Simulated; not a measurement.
# F3TiLa, HSE06: a self-consistent calculation at fixed positions

Program: an electronic-structure code (development build), plane waves with its own PAW datasets. The cell is a known structure type with other elements put in, then strained and with its atoms displaced. It was generated, and needn't be a real material.

## Input

Lengths are in Å, energies in eV and positions fractional. Keys for the starting density, mixing and convergence are left out.

```yaml
crystal:
  lattice:
    - [3.849456, -0.012562, 0.022955]
    - [-0.012562, 4.000344, 0.061184]
    - [0.022955, 0.061184, 3.898422]
  atoms:
    - { symbol: F, position: [0.569491, 0.503901, 0.976241] }
    - { symbol: F, position: [0.960016, 0.54885, 0.552369] }
    - { symbol: F, position: [0.590799, 0.00836, 0.547447] }
    - { symbol: Ti, position: [0.439051, 0.470641, 0.444495], spin: 1.0 }
    - { symbol: La, position: [0.019046, 0.97722, 0.954982] }
kpoints:
  mp_grid: { grid: [3, 3, 3], shift: [0, 0, 0] }
magnetization:
  spin_polarized: true
scf:
  occupations: { method: gaussian, width: 0.0207 }
hamiltonian:
  pseudopotentials: { kind: paw }
  xc: hse06
basis:
  ecutwfc: 420
```

## Result

The hybrid ran on the mesh above. Its free energy and density were then corrected to a 5×5×5 mesh, by adding the change that a PBE run showed between the two meshes.

- Free energy: -11180.2002 eV per cell, -2236.0400 eV per atom (its zero depends on the PAW datasets)
- Valence electrons: 44
- k-points at the start of the run: 14
- Spin: collinear
- Total spin moment of the cell: about 2.6 μB

Electrons near each atom are the smooth valence density's integral over a sphere (radii in Å: F 0.96, Ti 1.40, La 1.40). The spheres may overlap, only waves up to 11 Å⁻¹ are summed, and the values aren't ionic charges. The spin moments are the program's own, from other spheres that don't overlap.

| Atom | Electrons | Spin moment, μB |
|---|---|---|
| F 1 | 6.86 | 0.04 |
| F 2 | 6.88 | 0.05 |
| F 3 | 6.84 | 0.01 |
| Ti 4 | 11.87 | 1.21 |
| La 5 | 8.39 | 0.01 |

Long-wave Fourier components of the smooth valence density, as its integral over the cell times exp(-iG·r), in electrons:

| h k l | d, Å | Re | Im |
|---|---|---|---|
| 0 1 0 | 3.999 | -8.52 | 0.82 |
| 0 0 1 | 3.897 | -8.21 | 3.16 |
| 1 0 0 | 3.849 | -7.03 | 3.21 |
| 0 1 1 | 2.835 | 3.39 | 3.22 |
| 1 -1 0 | 2.783 | 6.20 | -1.80 |
| 1 1 0 | 2.764 | 4.45 | 4.82 |
| 1 0 1 | 2.755 | 1.47 | 3.14 |
| 0 1 -1 | 2.748 | 5.26 | -1.84 |
| 1 0 -1 | 2.722 | 6.40 | -2.40 |
| 1 1 1 | 2.287 | 9.94 | -10.6 |
| 1 -1 -1 | 2.278 | 7.15 | -0.09 |
| 1 -1 1 | 2.251 | 9.01 | -6.39 |
| 1 1 -1 | 2.223 | 8.60 | -4.53 |
| 0 2 0 | 1.999 | 17.3 | -0.84 |

This state isn't known to be the ground state. A hybrid can settle in a wrong state on a partly filled d or f shell, so these values are doubtful.
